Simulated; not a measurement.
# ZnO4C4H4, PBE: a self-consistent calculation at fixed positions

Program: an electronic-structure code (development build), plane waves with its own PAW datasets. The cell is a slab in vacuum. It was generated, and needn't be a real material.

## Input

Lengths are in Å, energies in eV and positions fractional. Keys for the starting density, mixing and convergence are left out.

```yaml
crystal:
  lattice:
    - [4.940966, 0.0, 0.0]
    - [1.668213, -6.055471, 0.0]
    - [0.0, 0.0, 12.046849]
  atoms:
    - { symbol: Zn, position: [0.146003, 0.157786, 0.341493] }
    - { symbol: O, position: [0.83112, 0.746079, 0.033442] }
    - { symbol: O, position: [0.805119, 0.27182, 0.031586] }
    - { symbol: C, position: [0.430206, 0.639144, 0.12412] }
    - { symbol: C, position: [0.65989, 0.492516, 0.195924] }
    - { symbol: H, position: [0.301442, 0.744538, 0.168548] }
    - { symbol: H, position: [0.574221, 0.447587, 0.260623] }
    - { symbol: H, position: [0.343711, 0.533205, 0.079486] }
    - { symbol: H, position: [0.809446, 0.595324, 0.228076] }
    - { symbol: C, position: [0.586083, 0.778766, 0.040139] }
    - { symbol: C, position: [0.865311, 0.301104, 0.135049] }
    - { symbol: O, position: [0.554062, 0.032134, 0.353487] }
    - { symbol: O, position: [0.062618, 0.179855, 0.185833] }
kpoints:
  mp_grid: { grid: [4, 3, 1], shift: [0.0, 0.0, 0.0] }
magnetization:
  spin_polarized: false
scf:
  occupations: { method: fermi_dirac }
  lower_state_search: "off"
hamiltonian:
  pseudopotentials: { kind: paw }
  xc: pbe
basis:
  ecutwfc: 420
```

## Result

- Free energy: -6647.1937 eV per cell, -511.3226 eV per atom (its zero depends on the PAW datasets)
- Energy extrapolated to zero smearing: -6647.0772 eV per cell
- Valence electrons: 56
- k-points at the start of the run: 7
- Spin: not polarised

Electrons near each atom are the smooth valence density's integral over a sphere (radii in Å: Zn 1.40, O 0.95, C 1.06, H 0.66). The spheres may overlap, only waves up to 11 Å⁻¹ are summed, and the values aren't ionic charges.

| Atom | Electrons |
|---|---|
| Zn 1 | 11.19 |
| O 2 | 5.89 |
| O 3 | 5.81 |
| C 4 | 4.66 |
| C 5 | 4.72 |
| H 6 | 1.07 |
| H 7 | 1.04 |
| H 8 | 0.94 |
| H 9 | 0.79 |
| C 10 | 4.67 |
| C 11 | 5.55 |
| O 12 | 5.36 |
| O 13 | 6.02 |

Long-wave Fourier components of the smooth valence density, as its integral over the cell times exp(-iG·r), in electrons:

| h k l | d, Å | Re | Im |
|---|---|---|---|
| 0 0 1 | 12.047 | 15.6 | -35.6 |
| 0 1 0 | 6.056 | 4.50 | -11.4 |
| 0 0 2 | 6.023 | -1.30 | -5.39 |
| 0 1 1 | 5.410 | -21.4 | 2.61 |
| 0 1 -1 | 5.410 | 1.56 | 10.6 |
| 1 0 0 | 4.763 | 3.75 | 6.44 |
| 1 0 1 | 4.430 | 0.76 | 11.0 |
| 1 0 -1 | 4.430 | 3.41 | 16.1 |
| 1 1 0 | 4.347 | -1.84 | -20.4 |
| 0 1 2 | 4.271 | 5.05 | 22.9 |
| 0 1 -2 | 4.271 | -8.93 | -4.73 |
| 1 1 1 | 4.089 | -8.91 | -2.94 |
| 1 1 -1 | 4.089 | 23.3 | -4.82 |
| 0 0 3 | 4.016 | 12.0 | -10.5 |

This state isn't known to be the ground state.
